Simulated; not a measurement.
# P2K6, ωPBEh: a self-consistent calculation at fixed positions

Program: an electronic-structure code (development build), plane waves with its own PAW datasets. The cell is a known structure type with other elements put in, at an estimated volume. It was generated, and needn't be a real material.

## Input

Lengths are in Å, energies in eV and positions fractional. Keys for the starting density, mixing and convergence are left out.

```yaml
crystal:
  lattice:
    - [5.815022, 0.0, 0.0]
    - [-2.907511, 5.035961, 0.0]
    - [0.0, 0.0, 10.272038]
  atoms:
    - { symbol: P, position: [0.3333, 0.6667, 0.25] }
    - { symbol: P, position: [0.6666, 0.3333, 0.75] }
    - { symbol: K, position: [0.0, 0.0, 0.25] }
    - { symbol: K, position: [0.0, 0.0, 0.75] }
    - { symbol: K, position: [0.3333, 0.6667, 0.583] }
    - { symbol: K, position: [0.6666, 0.3333, 0.083] }
    - { symbol: K, position: [0.3333, 0.6667, 0.917] }
    - { symbol: K, position: [0.6667, 0.3334, 0.417] }
kpoints:
  mp_grid: { grid: [2, 2, 1], shift: [0, 0, 0] }
magnetization:
  spin_polarized: false
scf:
  occupations: { method: fermi_dirac, width: 0.06 }
hamiltonian:
  pseudopotentials: { kind: paw }
  xc: wpbeh
basis:
  ecutwfc: 420
```

## Result

The hybrid ran on the mesh above. Its free energy and density were then corrected to a 4×4×2 mesh, by adding the change that a PBE run showed between the two meshes.

- Free energy: -10752.2156 eV per cell, -1344.0269 eV per atom (its zero depends on the PAW datasets)
- Valence electrons: 64
- k-points at the start of the run: 4
- Spin: not polarised

Electrons near each atom are the smooth valence density's integral over a sphere (radii in Å: P 1.39, K 1.40). The spheres may overlap, only waves up to 11 Å⁻¹ are summed, and the values aren't ionic charges.

| Atom | Electrons |
|---|---|
| P 1 | 4.19 |
| P 2 | 4.19 |
| K 3 | 7.85 |
| K 4 | 7.85 |
| K 5 | 7.83 |
| K 6 | 7.83 |
| K 7 | 7.83 |
| K 8 | 7.83 |

Long-wave Fourier components of the smooth valence density, as its integral over the cell times exp(-iG·r), in electrons:

| h k l | d, Å | Re | Im |
|---|---|---|---|
| 0 0 2 | 5.136 | -8.15 | 0.00 |
| 0 1 0 | 5.036 | -4.06 | 0.00 |
| 1 0 0 | 5.036 | -4.06 | 0.00 |
| 1 -1 0 | 5.036 | -4.07 | -0.01 |
| 0 1 1 | 4.522 | -5.26 | 0.00 |
| 0 1 -1 | 4.522 | 5.26 | 0.00 |
| 1 0 1 | 4.522 | 5.26 | 0.00 |
| 1 0 -1 | 4.522 | -5.26 | 0.00 |
| 1 -1 1 | 4.522 | -5.26 | 0.00 |
| 1 -1 -1 | 4.522 | 5.26 | 0.00 |
| 0 1 2 | 3.596 | -15.1 | 0.00 |
| 0 1 -2 | 3.596 | -15.1 | 0.00 |
| 1 0 2 | 3.596 | -15.1 | 0.00 |
| 1 0 -2 | 3.596 | -15.1 | 0.00 |

This state isn't known to be the ground state.
